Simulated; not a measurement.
# Cu8Zn4Si4S16, r2SCAN: a self-consistent calculation at fixed positions

Program: an electronic-structure code (development build), plane waves with its own PAW datasets. The cell is a slab in vacuum. It was generated, and needn't be a real material.

## Input

Lengths are in Å, energies in eV and positions fractional. Keys for the starting density, mixing and convergence are left out.

```yaml
crystal:
  lattice:
    - [7.562894, 0.0, 0.0]
    - [0.041951, 6.402439, 0.0]
    - [0.0, 0.0, 26.77110972]
  atoms:
    - { symbol: Cu, position: [0.235679, 0.117872, 0.42797496] }
    - { symbol: Cu, position: [0.21724, 0.037687, 0.64760678] }
    - { symbol: Cu, position: [0.251151, 0.816195, 0.31785707] }
    - { symbol: Cu, position: [0.233928, 0.730104, 0.5377872] }
    - { symbol: Cu, position: [0.74548, 0.119831, 0.42884692] }
    - { symbol: Cu, position: [0.728167, 0.028871, 0.64748562] }
    - { symbol: Cu, position: [0.743113, 0.813269, 0.31750645] }
    - { symbol: Cu, position: [0.726514, 0.72993, 0.53748339] }
    - { symbol: Zn, position: [0.99564, 0.33573, 0.31753215] }
    - { symbol: Zn, position: [0.983561, 0.249429, 0.53951827] }
    - { symbol: Zn, position: [0.486258, 0.594928, 0.42949217] }
    - { symbol: Zn, position: [0.471848, 0.508775, 0.64915796] }
    - { symbol: Si, position: [0.993707, 0.613208, 0.42834852] }
    - { symbol: Si, position: [0.968734, 0.530693, 0.64963799] }
    - { symbol: Si, position: [0.499897, 0.30682, 0.31873087] }
    - { symbol: Si, position: [0.481285, 0.227822, 0.54057381] }
    - { symbol: S, position: [0.985104, 0.294718, 0.45579516] }
    - { symbol: S, position: [0.971631, 0.21086, 0.67630996] }
    - { symbol: S, position: [0.492975, 0.612533, 0.34618301] }
    - { symbol: S, position: [0.476959, 0.527245, 0.56530818] }
    - { symbol: S, position: [0.994671, 0.648962, 0.35273283] }
    - { symbol: S, position: [0.977342, 0.561072, 0.57376713] }
    - { symbol: S, position: [0.487887, 0.249186, 0.46339867] }
    - { symbol: S, position: [0.47048, 0.162792, 0.68249355] }
    - { symbol: S, position: [0.254713, 0.144592, 0.34319539] }
    - { symbol: S, position: [0.239798, 0.058214, 0.56295388] }
    - { symbol: S, position: [0.218903, 0.760893, 0.45554] }
    - { symbol: S, position: [0.209446, 0.673859, 0.67408967] }
    - { symbol: S, position: [0.727556, 0.142894, 0.34539825] }
    - { symbol: S, position: [0.716255, 0.063054, 0.56470698] }
    - { symbol: S, position: [0.747942, 0.761163, 0.4531912] }
    - { symbol: S, position: [0.730081, 0.678337, 0.67439072] }
kpoints:
  mp_grid: { grid: [3, 3, 1], shift: [0.5, 0.0, 0.0] }
magnetization:
  spin_polarized: false
scf:
  occupations: { method: fermi_dirac }
  lower_state_search: "off"
hamiltonian:
  pseudopotentials: { kind: paw }
  xc: r2scan
efield:
  axis: 3
  dipole_correction: true
basis:
  ecutwfc: 500
```

## Result

- Free energy: -83415.1247 eV per cell, -2606.7226 eV per atom (its zero depends on the PAW datasets)
- Energy extrapolated to zero smearing: -83414.9363 eV per cell
- Valence electrons: 312
- k-points at the start of the run: 5
- Spin: not polarised

Electrons near each atom are the smooth valence density's integral over a sphere (radii in Å: Cu 1.40, Zn 1.40, Si 1.40, S 1.32). The spheres may overlap, only waves up to 11 Å⁻¹ are summed, and the values aren't ionic charges.

| Atom | Electrons |
|---|---|
| Cu 1 | 18.71 |
| Cu 2 | 18.64 |
| Cu 3 | 18.49 |
| Cu 4 | 18.80 |
| Cu 5 | 18.80 |
| Cu 6 | 18.69 |
| Cu 7 | 18.45 |
| Cu 8 | 18.69 |
| Zn 9 | 11.20 |
| Zn 10 | 11.54 |
| Zn 11 | 11.44 |
| Zn 12 | 11.46 |
| Si 13 | 4.18 |
| Si 14 | 4.13 |
| Si 15 | 3.76 |
| Si 16 | 4.20 |
| S 17 | 5.61 |
| S 18 | 5.42 |
| S 19 | 5.62 |
| S 20 | 5.68 |
| S 21 | 5.66 |
| S 22 | 5.69 |
| S 23 | 5.64 |
| S 24 | 5.26 |
| S 25 | 5.52 |
| S 26 | 5.57 |
| S 27 | 5.63 |
| S 28 | 5.45 |
| S 29 | 5.57 |
| S 30 | 5.59 |
| S 31 | 5.55 |
| S 32 | 5.46 |

Long-wave Fourier components of the smooth valence density, as its integral over the cell times exp(-iG·r), in electrons:

| h k l | d, Å | Re | Im |
|---|---|---|---|
| 0 0 1 | 26.771 | -223 | -11.1 |
| 0 0 2 | 13.386 | 43.0 | 4.02 |
| 0 0 3 | 8.924 | 68.1 | 11.5 |
| 1 0 0 | 7.563 | 0.37 | -0.90 |
| 1 0 1 | 7.278 | 0.74 | -5.62 |
| 1 0 -1 | 7.278 | -0.38 | 6.57 |
| 0 0 4 | 6.693 | -43.9 | -10.2 |
| 1 0 2 | 6.585 | -0.63 | 3.08 |
| 1 0 -2 | 6.585 | 0.06 | -2.15 |
| 0 1 0 | 6.402 | 37.0 | 17.9 |
| 0 1 1 | 6.227 | -11.6 | -8.32 |
| 0 1 -1 | 6.227 | -35.4 | -12.3 |
| 0 1 2 | 5.776 | -5.03 | -2.75 |
| 0 1 -2 | 5.776 | -5.36 | -1.51 |

This state isn't known to be the ground state.
